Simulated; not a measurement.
# La3In2, r2SCAN: a self-consistent calculation at fixed positions

Program: an electronic-structure code (development build), plane waves with its own PAW datasets. The cell is a known structure type with other elements put in, at an estimated volume. It was generated, and needn't be a real material.

## Input

Lengths are in Å, energies in eV and positions fractional. Keys for the starting density, mixing and convergence are left out.

```yaml
crystal:
  lattice:
    - [5.678268, 0.0, 0.0]
    - [-2.839134, 4.917526, 0.0]
    - [-2.839134, 1.639175, 5.875991]
  atoms:
    - { symbol: La, position: [0.0, 0.0, 0.0] }
    - { symbol: La, position: [0.399, 0.601, 0.197] }
    - { symbol: La, position: [0.601, 0.399, 0.803] }
    - { symbol: In, position: [0.7946, 0.2054, 0.3838] }
    - { symbol: In, position: [0.2054, 0.7946, 0.6162] }
kpoints:
  mp_grid: { grid: [4, 4, 3], shift: [0.0, 0.0, 0.5] }
magnetization:
  spin_polarized: false
scf:
  occupations: { method: fermi_dirac }
  lower_state_search: "off"
hamiltonian:
  pseudopotentials: { kind: paw }
  xc: r2scan
basis:
  ecutwfc: 500
```

## Result

- Free energy: -30018.8932 eV per cell, -6003.7786 eV per atom (its zero depends on the PAW datasets)
- Energy extrapolated to zero smearing: -30018.7681 eV per cell
- Valence electrons: 59
- k-points at the start of the run: 17
- Spin: not polarised

Electrons near each atom are the smooth valence density's integral over a sphere (radii in Å: La 1.40, In 1.40). The spheres may overlap, only waves up to 11 Å⁻¹ are summed, and the values aren't ionic charges.

| Atom | Electrons |
|---|---|
| La 1 | 8.28 |
| La 2 | 8.25 |
| La 3 | 8.25 |
| In 4 | 11.39 |
| In 5 | 11.39 |

Long-wave Fourier components of the smooth valence density, as its integral over the cell times exp(-iG·r), in electrons:

| h k l | d, Å | Re | Im |
|---|---|---|---|
| 0 0 1 | 5.876 | -2.95 | 0.00 |
| 1 0 0 | 4.737 | 1.42 | 0.00 |
| 0 1 0 | 4.737 | 1.42 | 0.00 |
| 1 -1 -1 | 4.737 | 1.41 | 0.00 |
| 0 1 1 | 4.294 | -6.52 | 0.00 |
| 1 0 -1 | 4.294 | -6.52 | 0.00 |
| 1 -1 0 | 4.294 | -6.52 | 0.00 |
| 0 1 -1 | 3.282 | 4.14 | 0.00 |
| 1 0 1 | 3.282 | 4.14 | 0.00 |
| 1 -1 -2 | 3.282 | 4.14 | 0.00 |
| 0 0 2 | 2.938 | -0.49 | 0.00 |
| 0 1 2 | 2.865 | 25.1 | 0.00 |
| 1 0 -2 | 2.865 | 25.1 | 0.00 |
| 1 -1 1 | 2.865 | 25.1 | 0.00 |

This state isn't known to be the ground state.
